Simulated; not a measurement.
# F6NaTl3RhBa2SbO6, PBE: a self-consistent calculation at fixed positions

Program: an electronic-structure code (development build), plane waves with its own PAW datasets. The cell is a stack of two films. It was generated, and needn't be a real material.

## Input

Lengths are in Å, energies in eV and positions fractional. Keys for the starting density, mixing and convergence are left out.

```yaml
crystal:
  lattice:
    - [6.281158, -0.043853, -0.02811]
    - [3.178556, -5.1823, -0.059696]
    - [-0.050731, 0.095112, 10.958268]
  atoms:
    - { symbol: F, position: [0.179306, 0.389205, 0.168795] }
    - { symbol: F, position: [0.834954, 0.555881, 0.384439] }
    - { symbol: F, position: [0.810567, 0.07915, 0.404966] }
    - { symbol: F, position: [0.194329, 0.891727, 0.153631] }
    - { symbol: F, position: [0.647357, 0.861752, 0.179785] }
    - { symbol: F, position: [0.399171, 0.504371, 0.409532] }
    - { symbol: Na, position: [0.014358, 0.725636, 0.291626] }
    - { symbol: Tl, position: [0.692451, 0.413693, 0.156752] }
    - { symbol: Tl, position: [0.374092, 0.040857, 0.412078] }
    - { symbol: Rh, position: [0.368398, 0.064353, 0.073988] }
    - { symbol: Tl, position: [0.036344, 0.049593, 0.574624] }
    - { symbol: Ba, position: [0.072903, 0.009583, 0.898593] }
    - { symbol: Ba, position: [0.380459, 0.383097, 0.671672] }
    - { symbol: Sb, position: [0.739628, 0.665691, 0.759671] }
    - { symbol: O, position: [0.816478, 0.88693, 0.69807] }
    - { symbol: O, position: [0.065557, 0.505777, 0.908538] }
    - { symbol: O, position: [0.574114, 0.534219, 0.871918] }
    - { symbol: O, position: [0.440182, 0.841741, 0.681757] }
    - { symbol: O, position: [0.554979, 0.004866, 0.901647] }
    - { symbol: O, position: [0.92061, 0.358634, 0.690134] }
kpoints:
  mp_grid: { grid: [4, 4, 2], shift: [0.0, 0.0, 0.0] }
magnetization:
  spin_polarized: false
scf:
  occupations: { method: fermi_dirac }
  lower_state_search: "off"
hamiltonian:
  pseudopotentials: { kind: paw }
  xc: pbe
basis:
  ecutwfc: 420
```

## Result

- Free energy: -68855.9241 eV per cell, -3442.7962 eV per atom (its zero depends on the PAW datasets)
- Energy extrapolated to zero smearing: -68855.7466 eV per cell
- Valence electrons: 178
- k-points at the start of the run: 20
- Spin: not polarised

Electrons near each atom are the smooth valence density's integral over a sphere (radii in Å: F 0.96, Na 1.40, Tl 1.40, Rh 1.40, Ba 1.40, Sb 1.40, O 0.95). The spheres may overlap, only waves up to 11 Å⁻¹ are summed, and the values aren't ionic charges.

| Atom | Electrons |
|---|---|
| F 1 | 6.67 |
| F 2 | 6.62 |
| F 3 | 6.62 |
| F 4 | 6.65 |
| F 5 | 6.69 |
| F 6 | 6.61 |
| Na 7 | 8.50 |
| Tl 8 | 11.09 |
| Tl 9 | 11.10 |
| Rh 10 | 16.23 |
| Tl 11 | 11.33 |
| Ba 12 | 7.36 |
| Ba 13 | 7.32 |
| Sb 14 | 14.60 |
| O 15 | 5.75 |
| O 16 | 5.39 |
| O 17 | 5.55 |
| O 18 | 5.75 |
| O 19 | 5.44 |
| O 20 | 5.89 |

Long-wave Fourier components of the smooth valence density, as its integral over the cell times exp(-iG·r), in electrons:

| h k l | d, Å | Re | Im |
|---|---|---|---|
| 0 0 1 | 10.957 | 2.49 | -2.13 |
| 0 0 2 | 5.478 | -17.4 | -7.00 |
| 1 1 0 | 5.399 | -20.1 | -19.5 |
| 1 0 0 | 5.331 | -3.84 | 2.22 |
| 0 1 0 | 5.159 | 13.4 | 6.34 |
| 1 1 -1 | 4.876 | -23.9 | -7.62 |
| 1 1 1 | 4.811 | -5.94 | -7.51 |
| 1 0 1 | 4.797 | -24.8 | -3.20 |
| 1 0 -1 | 4.791 | 2.55 | -8.45 |
| 0 1 -1 | 4.699 | 5.51 | 3.55 |
| 0 1 1 | 4.637 | -5.87 | -4.00 |
| 1 1 -2 | 3.878 | 22.0 | -2.30 |
| 1 0 2 | 3.824 | -16.2 | -20.3 |
| 1 0 -2 | 3.818 | 4.27 | -24.6 |

This state isn't known to be the ground state.
